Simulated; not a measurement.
# BiS2I2, r2SCAN: a self-consistent calculation at fixed positions

Program: an electronic-structure code (development build), plane waves with its own PAW datasets. The system is an isolated atom, molecule or cluster in a periodic box.

## Input

Lengths are in Å, energies in eV and positions fractional. Keys for the starting density, mixing and convergence are left out.

```yaml
crystal:
  lattice:
    - [10.493142, 0.0, 0.0]
    - [0.0, 10.493142, 0.0]
    - [0.0, 0.0, 10.493142]
  atoms:
    - { symbol: Bi, position: [0.5, 0.5, 0.5] }
    - { symbol: S, position: [0.617789304, 0.617789304, 0.617789304] }
    - { symbol: S, position: [0.617789304, 0.382210696, 0.382210696] }
    - { symbol: I, position: [0.356144252, 0.643855748, 0.356144252] }
    - { symbol: I, position: [0.356144252, 0.356144252, 0.643855748] }
kpoints:
  mp_grid: { grid: [1, 1, 1], shift: [0.0, 0.0, 0.0] }
magnetization:
  spin_polarized: true
scf:
  occupations: { method: gaussian, width: 0.0179 }
hamiltonian:
  pseudopotentials: { kind: paw }
  xc: r2scan
basis:
  ecutwfc: 500
```

## Result

- Free energy: -29274.6164 eV per cell, -5854.9233 eV per atom (its zero depends on the PAW datasets)
- Energy extrapolated to zero smearing: -29274.6164 eV per cell
- Valence electrons: 61
- k-points at the start of the run: 1
- Spin: collinear
- Total spin moment of the cell: about -1.0 μB

Electrons near each atom are the smooth valence density's integral over a sphere (radii in Å: Bi 1.40, S 1.32, I 1.40). The spheres may overlap, only waves up to 11 Å⁻¹ are summed, and the values aren't ionic charges. The spin moments are the program's own, from other spheres that don't overlap.

| Atom | Electrons | Spin moment, μB |
|---|---|---|
| Bi 1 | 13.43 | 0.00 |
| S 2 | 5.38 | -0.27 |
| S 3 | 5.38 | -0.27 |
| I 4 | 15.14 | 0.00 |
| I 5 | 15.14 | 0.00 |

Long-wave Fourier components of the smooth valence density, as its integral over the cell times exp(-iG·r), in electrons:

| h k l | d, Å | Re | Im |
|---|---|---|---|
| 0 0 1 | 10.493 | -42.3 | 0.00 |
| 0 1 0 | 10.493 | -42.3 | 0.00 |
| 1 0 0 | 10.493 | -42.3 | -17.7 |
| 0 1 1 | 7.420 | 44.8 | 0.00 |
| 0 1 -1 | 7.420 | 16.3 | 0.00 |
| 1 0 1 | 7.420 | 30.6 | 9.72 |
| 1 0 -1 | 7.420 | 30.6 | 9.72 |
| 1 1 0 | 7.420 | 30.6 | 9.72 |
| 1 -1 0 | 7.420 | 30.6 | 9.72 |
| 1 1 1 | 6.058 | -31.1 | -22.4 |
| 1 1 -1 | 6.058 | -15.2 | 11.9 |
| 1 -1 1 | 6.058 | -15.2 | 11.9 |
| 1 -1 -1 | 6.058 | -31.1 | -22.4 |
| 0 0 2 | 5.247 | 6.01 | 0.00 |

This state isn't known to be the ground state.
